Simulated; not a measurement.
# GeSrP2O8, a composed functional: a self-consistent calculation at fixed positions

Program: an electronic-structure code (development build), plane waves with its own PAW datasets. The cell is strained, with displaced atoms. It was generated, and needn't be a real material.

## Input

Lengths are in Å, energies in eV and positions fractional. Keys for the starting density, mixing and convergence are left out.

```yaml
crystal:
  lattice:
    - [3.765965, 2.46434, -0.000498]
    - [3.815144, -2.540638, -0.042438]
    - [0.542301, -0.065728, -7.08293]
  atoms:
    - { symbol: Ge, position: [0.014685, 0.003445, 0.986156] }
    - { symbol: Sr, position: [0.001487, 0.001568, 0.495251] }
    - { symbol: P, position: [0.360958, 0.369743, 0.80487] }
    - { symbol: P, position: [0.609168, 0.633886, 0.203586] }
    - { symbol: O, position: [0.229378, 0.236857, 0.95395] }
    - { symbol: O, position: [0.799712, 0.753916, 0.054511] }
    - { symbol: O, position: [0.289815, 0.308524, 0.594917] }
    - { symbol: O, position: [0.670914, 0.700645, 0.384743] }
    - { symbol: O, position: [0.714767, 0.241654, 0.814703] }
    - { symbol: O, position: [0.749456, 0.262115, 0.196912] }
    - { symbol: O, position: [0.270576, 0.785703, 0.188648] }
    - { symbol: O, position: [0.236051, 0.731481, 0.808089] }
kpoints:
  mp_grid: { grid: [4, 4, 3], shift: [0.0, 0.5, 0.0] }
magnetization:
  spin_polarized: false
scf:
  occupations: { method: gaussian, width: 0.0257 }
  lower_state_search: "off"
hamiltonian:
  pseudopotentials: { kind: paw }
  xc:
    exchange: { pbe: { weight: 1.0, kappa: 0.921, mu: 0.2429 } }
    correlation: pbe
basis:
  ecutwfc: 420
```

## Result

- Free energy: -13950.8244 eV per cell, -1162.5687 eV per atom (its zero depends on the PAW datasets)
- Energy extrapolated to zero smearing: -13950.8244 eV per cell
- Valence electrons: 82
- k-points at the start of the run: 24
- Spin: not polarised

Electrons near each atom are the smooth valence density's integral over a sphere (radii in Å: Ge 1.40, Sr 1.40, P 1.39, O 0.95). The spheres may overlap, only waves up to 11 Å⁻¹ are summed, and the values aren't ionic charges.

| Atom | Electrons |
|---|---|
| Ge 1 | 15.32 |
| Sr 2 | 8.07 |
| P 3 | 10.73 |
| P 4 | 11.23 |
| O 5 | 6.24 |
| O 6 | 6.06 |
| O 7 | 5.82 |
| O 8 | 6.06 |
| O 9 | 6.09 |
| O 10 | 5.94 |
| O 11 | 6.16 |
| O 12 | 6.04 |

Long-wave Fourier components of the smooth valence density, as its integral over the cell times exp(-iG·r), in electrons:

| h k l | d, Å | Re | Im |
|---|---|---|---|
| 0 0 1 | 7.079 | 16.8 | -0.28 |
| 0 1 0 | 4.208 | 11.3 | -0.23 |
| 1 0 0 | 4.137 | 10.6 | -2.02 |
| 1 1 0 | 3.777 | 18.2 | -1.20 |
| 0 1 1 | 3.716 | 19.0 | -0.17 |
| 1 0 1 | 3.621 | 20.0 | 0.97 |
| 0 0 2 | 3.539 | 8.19 | 2.52 |
| 0 1 -1 | 3.526 | -4.39 | 0.17 |
| 1 0 -1 | 3.524 | -3.71 | -2.22 |
| 1 1 1 | 3.452 | -2.47 | 0.58 |
| 1 1 -1 | 3.225 | 18.4 | -0.48 |
| 0 1 2 | 2.792 | 12.9 | -0.07 |
| 1 0 2 | 2.731 | 13.8 | -2.06 |
| 1 1 2 | 2.695 | -4.46 | 2.29 |

This state isn't known to be the ground state.
